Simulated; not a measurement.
# Cd2H4O4Si2LuPt2, PBE: a self-consistent calculation at fixed positions

Program: an electronic-structure code (development build), plane waves with its own PAW datasets. The cell is a stack of two films. It was generated, and needn't be a real material.

## Input

Lengths are in Å, energies in eV and positions fractional. Keys for the starting density, mixing and convergence are left out.

```yaml
crystal:
  lattice:
    - [3.748186, 0.050691, -0.011184]
    - [1.760716, -5.630356, -0.187598]
    - [-0.02882, 0.313741, 9.45903]
  atoms:
    - { symbol: Cd, position: [0.865614, 0.539281, 0.034844] }
    - { symbol: Cd, position: [0.070035, 0.078452, 0.189222] }
    - { symbol: H, position: [0.949915, 0.304814, 0.439024] }
    - { symbol: H, position: [0.736225, 0.796698, 0.284261] }
    - { symbol: H, position: [0.663499, 0.527116, 0.356802] }
    - { symbol: O, position: [0.428747, 0.371424, 0.168616] }
    - { symbol: O, position: [0.056653, 0.150381, 0.398627] }
    - { symbol: O, position: [0.715105, 0.822574, 0.200598] }
    - { symbol: H, position: [0.050952, 0.614159, 0.434968] }
    - { symbol: O, position: [0.734301, 0.61584, 0.446219] }
    - { symbol: Si, position: [0.779373, 0.166195, 0.626316] }
    - { symbol: Si, position: [0.986866, 0.703305, 0.738055] }
    - { symbol: Lu, position: [0.315957, 0.072012, 0.886865] }
    - { symbol: Pt, position: [0.150391, 0.355021, 0.585106] }
    - { symbol: Pt, position: [0.586362, 0.505934, 0.784909] }
kpoints:
  mp_grid: { grid: [5, 3, 2], shift: [0.5, 0.0, 0.0] }
magnetization:
  spin_polarized: false
scf:
  occupations: { method: cold, width: 0.0409 }
  lower_state_search: "off"
hamiltonian:
  pseudopotentials: { kind: paw }
  xc: pbe
basis:
  ecutwfc: 420
```

## Result

- Free energy: -59885.4958 eV per cell, -3992.3664 eV per atom (its zero depends on the PAW datasets)
- Energy extrapolated to zero smearing: -59885.4954 eV per cell
- Valence electrons: 137
- k-points at the start of the run: 16
- Spin: not polarised

Electrons near each atom are the smooth valence density's integral over a sphere (radii in Å: Cd 1.40, H 0.66, O 0.95, Si 1.40, Lu 1.40, Pt 1.40). The spheres may overlap, only waves up to 11 Å⁻¹ are summed, and the values aren't ionic charges.

| Atom | Electrons |
|---|---|
| Cd 1 | 18.79 |
| Cd 2 | 18.81 |
| H 3 | 1.28 |
| H 4 | 1.56 |
| H 5 | 0.88 |
| O 6 | 5.42 |
| O 7 | 5.91 |
| O 8 | 5.97 |
| H 9 | 0.66 |
| O 10 | 5.79 |
| Si 11 | 4.20 |
| Si 12 | 3.98 |
| Lu 13 | 22.73 |
| Pt 14 | 17.68 |
| Pt 15 | 17.46 |

Long-wave Fourier components of the smooth valence density, as its integral over the cell times exp(-iG·r), in electrons:

| h k l | d, Å | Re | Im |
|---|---|---|---|
| 0 0 1 | 9.444 | 22.1 | 6.54 |
| 0 1 0 | 5.644 | -9.91 | -24.1 |
| 0 1 -1 | 4.991 | 4.31 | 20.9 |
| 0 0 2 | 4.722 | -3.81 | -4.43 |
| 0 1 1 | 4.711 | 13.1 | -10.3 |
| 0 1 -2 | 3.744 | -10.3 | -16.5 |
| 1 0 0 | 3.592 | 13.6 | -7.29 |
| 1 1 0 | 3.520 | -24.1 | -40.0 |
| 0 1 2 | 3.510 | -18.5 | 15.0 |
| 1 0 1 | 3.373 | 3.34 | -20.4 |
| 1 0 -1 | 3.343 | -15.5 | 22.7 |
| 1 1 -1 | 3.329 | -6.65 | -6.52 |
| 1 1 1 | 3.269 | -5.43 | -19.1 |
| 0 0 3 | 3.148 | -25.3 | 8.11 |

This state isn't known to be the ground state.
